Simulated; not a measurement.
# Zr4Cu2, r2SCAN: a self-consistent calculation at fixed positions

Program: an electronic-structure code (development build), plane waves with its own PAW datasets. The cell is a known structure type with other elements put in, at an estimated volume. It was generated, and needn't be a real material.

## Input

Lengths are in Å, energies in eV and positions fractional. Keys for the starting density, mixing and convergence are left out.

```yaml
crystal:
  lattice:
    - [-3.20654768, 3.20654768, 2.7802847]
    - [3.20654768, -3.20654768, 2.7802847]
    - [3.20654768, 3.20654768, -2.7802847]
  atoms:
    - { symbol: Zr, position: [0.6704, 0.1704, 0.8408] }
    - { symbol: Zr, position: [0.1704, 0.3296, 0.5] }
    - { symbol: Zr, position: [0.3296, 0.8296, 0.1592] }
    - { symbol: Zr, position: [0.8296, 0.6704, 0.5] }
    - { symbol: Cu, position: [0.25, 0.25, 0.0] }
    - { symbol: Cu, position: [0.75, 0.75, 0.0] }
kpoints:
  mp_grid: { grid: [4, 4, 4], shift: [0.0, 0.0, 0.0] }
magnetization:
  spin_polarized: false
scf:
  occupations: { method: fermi_dirac }
  lower_state_search: "off"
hamiltonian:
  pseudopotentials: { kind: paw }
  xc: r2scan
basis:
  ecutwfc: 500
```

## Result

- Free energy: -30043.0563 eV per cell, -5007.1760 eV per atom (its zero depends on the PAW datasets)
- Energy extrapolated to zero smearing: -30042.9280 eV per cell
- Valence electrons: 86
- k-points at the start of the run: 13
- Spin: not polarised

Electrons near each atom are the smooth valence density's integral over a sphere (radii in Å: Zr 1.40, Cu 1.40). The spheres may overlap, only waves up to 11 Å⁻¹ are summed, and the values aren't ionic charges.

| Atom | Electrons |
|---|---|
| Zr 1 | 9.99 |
| Zr 2 | 9.99 |
| Zr 3 | 9.99 |
| Zr 4 | 9.99 |
| Cu 5 | 18.89 |
| Cu 6 | 18.89 |

Long-wave Fourier components of the smooth valence density, as the integral over the cell of the density times exp(-iG·r), in electrons:

| h k l | d, Å | Re | Im |
|---|---|---|---|
| 0 0 1 | 4.535 | 25.6 | 0.00 |
| 1 -1 0 | 4.535 | 25.6 | 0.00 |
| 1 -1 -1 | 3.207 | 16.3 | 0.00 |
| 1 -1 1 | 3.207 | 16.3 | 0.00 |
| 1 1 -1 | 2.780 | -6.86 | 0.00 |
| 0 1 1 | 2.549 | 13.9 | 0.00 |
| 0 1 -2 | 2.549 | -13.9 | 0.00 |
| 1 0 1 | 2.549 | -13.9 | 0.00 |
| 1 0 -2 | 2.549 | 13.9 | 0.00 |
| 1 -2 0 | 2.549 | -13.9 | 0.00 |
| 1 -2 1 | 2.549 | 13.9 | 0.00 |
| 2 -1 0 | 2.549 | 13.9 | 0.00 |
| 2 -1 -1 | 2.549 | -13.9 | 0.00 |
| 0 2 -1 | 2.370 | -29.4 | 0.00 |

This state isn't known to be the ground state.
